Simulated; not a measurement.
# RbCa2Cr3O10, PBE: a self-consistent calculation at fixed positions

Program: an electronic-structure code (development build), plane waves with its own PAW datasets. The cell is a known structure type with other elements put in, at an estimated volume. It was generated, and needn't be a real material.

## Input

Lengths are in Å, energies in eV and positions fractional. Keys for the starting density, mixing and convergence are left out.

```yaml
crystal:
  lattice:
    - [3.739558, 0.0, 0.0]
    - [0.0, 3.739558, 0.0]
    - [0.0, 0.0, 14.450597]
  atoms:
    - { symbol: Rb, position: [0.5, 0.5, 0.5] }
    - { symbol: Ca, position: [0.5, 0.5, 0.14706] }
    - { symbol: Ca, position: [0.5, 0.5, 0.85294] }
    - { symbol: Cr, position: [0.0, 0.0, 0.0], spin: 3.0 }
    - { symbol: Cr, position: [0.0, 0.0, 0.28537], spin: 3.0 }
    - { symbol: Cr, position: [0.0, 0.0, 0.71463], spin: 3.0 }
    - { symbol: O, position: [0.0, 0.5, 0.0] }
    - { symbol: O, position: [0.5, 0.0, 0.0] }
    - { symbol: O, position: [0.0, 0.0, 0.1258] }
    - { symbol: O, position: [0.0, 0.0, 0.8742] }
    - { symbol: O, position: [0.0, 0.5, 0.2599] }
    - { symbol: O, position: [0.5, 0.0, 0.2599] }
    - { symbol: O, position: [0.0, 0.5, 0.7401] }
    - { symbol: O, position: [0.5, 0.0, 0.7401] }
    - { symbol: O, position: [0.0, 0.0, 0.396] }
    - { symbol: O, position: [0.0, 0.0, 0.604] }
kpoints:
  mp_grid: { grid: [5, 5, 2], shift: [0.0, 0.0, 0.0] }
magnetization:
  spin_polarized: true
scf:
  occupations: { method: fermi_dirac }
hamiltonian:
  pseudopotentials: { kind: paw }
  xc: pbe
basis:
  ecutwfc: 420
```

## Result

- Free energy: -22717.2264 eV per cell, -1419.8266 eV per atom (its zero depends on the PAW datasets)
- Energy extrapolated to zero smearing: -22717.0722 eV per cell
- Valence electrons: 131
- k-points at the start of the run: 12
- Spin: collinear
- Total spin moment of the cell: about 2.6 μB

Electrons near each atom are the smooth valence density's integral over a sphere (radii in Å: Rb 1.40, Ca 1.40, Cr 1.40, O 0.95). The spheres may overlap, only waves up to 11 Å⁻¹ are summed, and the values aren't ionic charges. The spin moments are the program's own, from other spheres that don't overlap.

| Atom | Electrons | Spin moment, μB |
|---|---|---|
| Rb 1 | 7.45 | 0.00 |
| Ca 2 | 8.43 | 0.00 |
| Ca 3 | 8.43 | 0.00 |
| Cr 4 | 15.31 | 0.59 |
| Cr 5 | 15.25 | 0.71 |
| Cr 6 | 15.25 | 0.71 |
| O 7 | 5.70 | 0.00 |
| O 8 | 5.70 | 0.00 |
| O 9 | 5.67 | 0.00 |
| O 10 | 5.67 | 0.00 |
| O 11 | 5.68 | 0.01 |
| O 12 | 5.68 | 0.01 |
| O 13 | 5.68 | 0.01 |
| O 14 | 5.68 | 0.01 |
| O 15 | 5.70 | -0.02 |
| O 16 | 5.70 | -0.02 |

Long-wave Fourier components of the smooth valence density, as its integral over the cell times exp(-iG·r), in electrons:

| h k l | d, Å | Re | Im |
|---|---|---|---|
| 0 0 1 | 14.451 | 20.0 | 0.00 |
| 0 0 2 | 7.225 | -16.0 | 0.00 |
| 0 0 3 | 4.817 | 16.5 | 0.00 |
| 0 1 0 | 3.740 | 32.6 | 0.00 |
| 1 0 0 | 3.740 | 32.6 | 0.00 |
| 0 1 1 | 3.620 | 2.20 | 0.00 |
| 0 1 -1 | 3.620 | 2.20 | 0.00 |
| 1 0 1 | 3.620 | 2.20 | 0.00 |
| 1 0 -1 | 3.620 | 2.20 | 0.00 |
| 0 0 4 | 3.613 | 27.8 | 0.00 |
| 0 1 2 | 3.321 | -6.73 | 0.00 |
| 0 1 -2 | 3.321 | -6.73 | 0.00 |
| 1 0 2 | 3.321 | -6.73 | 0.00 |
| 1 0 -2 | 3.321 | -6.73 | 0.00 |

This state isn't known to be the ground state.
